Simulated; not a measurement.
# Ru2Al8Mg2, PBE: a self-consistent calculation at fixed positions

Program: an electronic-structure code (development build), plane waves with its own PAW datasets. The cell is a known structure type with other elements put in, at an estimated volume. It was generated, and needn't be a real material.

## Input

Lengths are in Å, energies in eV and positions fractional. Keys for the starting density, mixing and convergence are left out.

```yaml
crystal:
  lattice:
    - [0.0, 5.889571, 0.0]
    - [5.889571, 0.0, 0.0]
    - [2.944786, 2.944786, -4.880043]
  atoms:
    - { symbol: Ru, position: [0.25, 0.25, 0.5] }
    - { symbol: Ru, position: [0.75, 0.75, 0.5] }
    - { symbol: Al, position: [0.70555, 0.51527, 0.27918] }
    - { symbol: Al, position: [0.51527, 0.01527, 0.27918] }
    - { symbol: Al, position: [0.01527, 0.20555, 0.27918] }
    - { symbol: Al, position: [0.20555, 0.70555, 0.27918] }
    - { symbol: Al, position: [0.79445, 0.29445, 0.72082] }
    - { symbol: Al, position: [0.98473, 0.79445, 0.72082] }
    - { symbol: Al, position: [0.48473, 0.98473, 0.72082] }
    - { symbol: Al, position: [0.29445, 0.48473, 0.72082] }
    - { symbol: Mg, position: [0.0, 0.0, 0.0] }
    - { symbol: Mg, position: [0.5, 0.5, 0.0] }
kpoints:
  mp_grid: { grid: [4, 4, 4], shift: [0.0, 0.0, 0.5] }
magnetization:
  spin_polarized: false
scf:
  occupations: { method: fermi_dirac, width: 0.0169 }
  lower_state_search: "off"
hamiltonian:
  pseudopotentials: { kind: paw }
  xc: pbe
basis:
  ecutwfc: 420
```

## Result

- Free energy: -19903.7362 eV per cell, -1658.6447 eV per atom (its zero depends on the PAW datasets)
- Energy extrapolated to zero smearing: -19903.7311 eV per cell
- Valence electrons: 76
- k-points at the start of the run: 11
- Spin: not polarised

Electrons near each atom are the smooth valence density's integral over a sphere (radii in Å: Ru 1.40, Al 1.40, Mg 1.40). The spheres may overlap, only waves up to 11 Å⁻¹ are summed, and the values aren't ionic charges.

| Atom | Electrons |
|---|---|
| Ru 1 | 15.91 |
| Ru 2 | 15.91 |
| Al 3 | 2.53 |
| Al 4 | 2.53 |
| Al 5 | 2.53 |
| Al 6 | 2.53 |
| Al 7 | 2.53 |
| Al 8 | 2.53 |
| Al 9 | 2.53 |
| Al 10 | 2.53 |
| Mg 11 | 9.84 |
| Mg 12 | 9.84 |

Long-wave Fourier components of the smooth valence density, as its integral over the cell times exp(-iG·r), in electrons:

| h k l | d, Å | Re | Im |
|---|---|---|---|
| 0 0 1 | 4.880 | -11.7 | 0.00 |
| 1 1 1 | 4.165 | 37.6 | 0.00 |
| 1 -1 0 | 4.165 | 37.6 | 0.00 |
| 1 1 2 | 3.168 | -5.54 | 0.00 |
| 1 1 0 | 3.168 | -5.54 | 0.00 |
| 1 -1 1 | 3.168 | -5.54 | 0.00 |
| 1 -1 -1 | 3.168 | -5.54 | 0.00 |
| 0 2 1 | 2.945 | 31.9 | 0.00 |
| 2 0 1 | 2.945 | 31.9 | 0.00 |
| 1 -2 0 | 2.543 | -0.74 | 0.00 |
| 1 -2 -1 | 2.543 | -0.74 | 0.00 |
| 2 -1 0 | 2.543 | 0.74 | 0.00 |
| 2 -1 1 | 2.543 | 0.74 | 0.00 |
| 1 2 2 | 2.543 | 0.74 | 0.00 |

This state isn't known to be the ground state.
